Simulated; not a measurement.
# Ti2O4, a composed functional: a self-consistent calculation at fixed positions

Program: an electronic-structure code (development build), plane waves with its own PAW datasets. The cell is strained, with displaced atoms. It was generated, and needn't be a real material.

## Input

Lengths are in Å, energies in eV and positions fractional. Keys for the starting density, mixing and convergence are left out.

```yaml
crystal:
  lattice:
    - [-1.83931651, 1.90369316, 4.62611745]
    - [1.98104361, -1.86800162, 4.66826407]
    - [1.81394242, 1.84262753, -4.6119309]
  atoms:
    - { symbol: Ti, position: [0.99941094, 0.98793757, 0.98453374], spin: 1.0 }
    - { symbol: Ti, position: [0.75150308, 0.25500892, 0.51079719], spin: 1.0 }
    - { symbol: O, position: [0.15594519, 0.15270739, 0.95318672], spin: 0.0 }
    - { symbol: O, position: [0.90860818, 0.41964211, 0.47983052], spin: 0.0 }
    - { symbol: O, position: [0.5895675, 0.06811143, 0.48676529], spin: 0.0 }
    - { symbol: O, position: [0.84276074, 0.82572072, 0.0345953], spin: 0.0 }
kpoints:
  mp_grid: { grid: [3, 3, 4], shift: [0, 0, 0] }
magnetization:
  spin_polarized: true
scf:
  occupations: { method: gaussian, width: 0.0658 }
hamiltonian:
  pseudopotentials: { kind: paw }
  xc: { exchange: pbe, correlation: pbe, exx: { coeff: 0.244 } }
basis:
  ecutwfc: 420
```

## Result

The hybrid ran on the mesh above. Its free energy and density were then corrected to a 5×5×7 mesh, by adding the change that a PBE run showed between the two meshes.

- Free energy: -7269.2458 eV per cell, -1211.5410 eV per atom (its zero depends on the PAW datasets)
- Valence electrons: 48
- k-points at the start of the run: 19
- Spin: collinear, with every site's spin moment under 0.01 μB

Electrons near each atom are the smooth valence density's integral over a sphere (radii in Å: Ti 1.40, O 0.95). The spheres may overlap, only waves up to 11 Å⁻¹ are summed, and the values aren't ionic charges.

| Atom | Electrons |
|---|---|
| Ti 1 | 13.02 |
| Ti 2 | 14.17 |
| O 3 | 6.05 |
| O 4 | 6.00 |
| O 5 | 6.19 |
| O 6 | 5.95 |

Long-wave Fourier components of the smooth valence density, as its integral over the cell times exp(-iG·r), in electrons:

| h k l | d, Å | Re | Im |
|---|---|---|---|
| 1 1 -1 | 4.646 | -1.29 | -0.96 |
| 0 1 0 | 3.550 | 13.0 | -11.5 |
| 1 0 0 | 3.484 | 13.5 | 13.3 |
| 1 0 -1 | 3.475 | 11.0 | -13.8 |
| 0 1 -1 | 3.465 | 10.7 | 12.0 |
| 1 -1 0 | 2.684 | -0.03 | -0.90 |
| 0 0 1 | 2.647 | -0.27 | 0.49 |
| 1 2 -1 | 2.435 | -1.94 | -2.27 |
| 2 1 -1 | 2.396 | -1.28 | 1.45 |
| 1 2 -2 | 2.378 | 0.13 | 1.05 |
| 2 1 -2 | 2.364 | -3.07 | -2.36 |
| 0 2 -1 | 2.340 | 1.91 | -0.01 |
| 1 1 0 | 2.327 | 4.47 | -0.19 |
| 2 2 -2 | 2.323 | 6.57 | 0.41 |

This state isn't known to be the ground state.
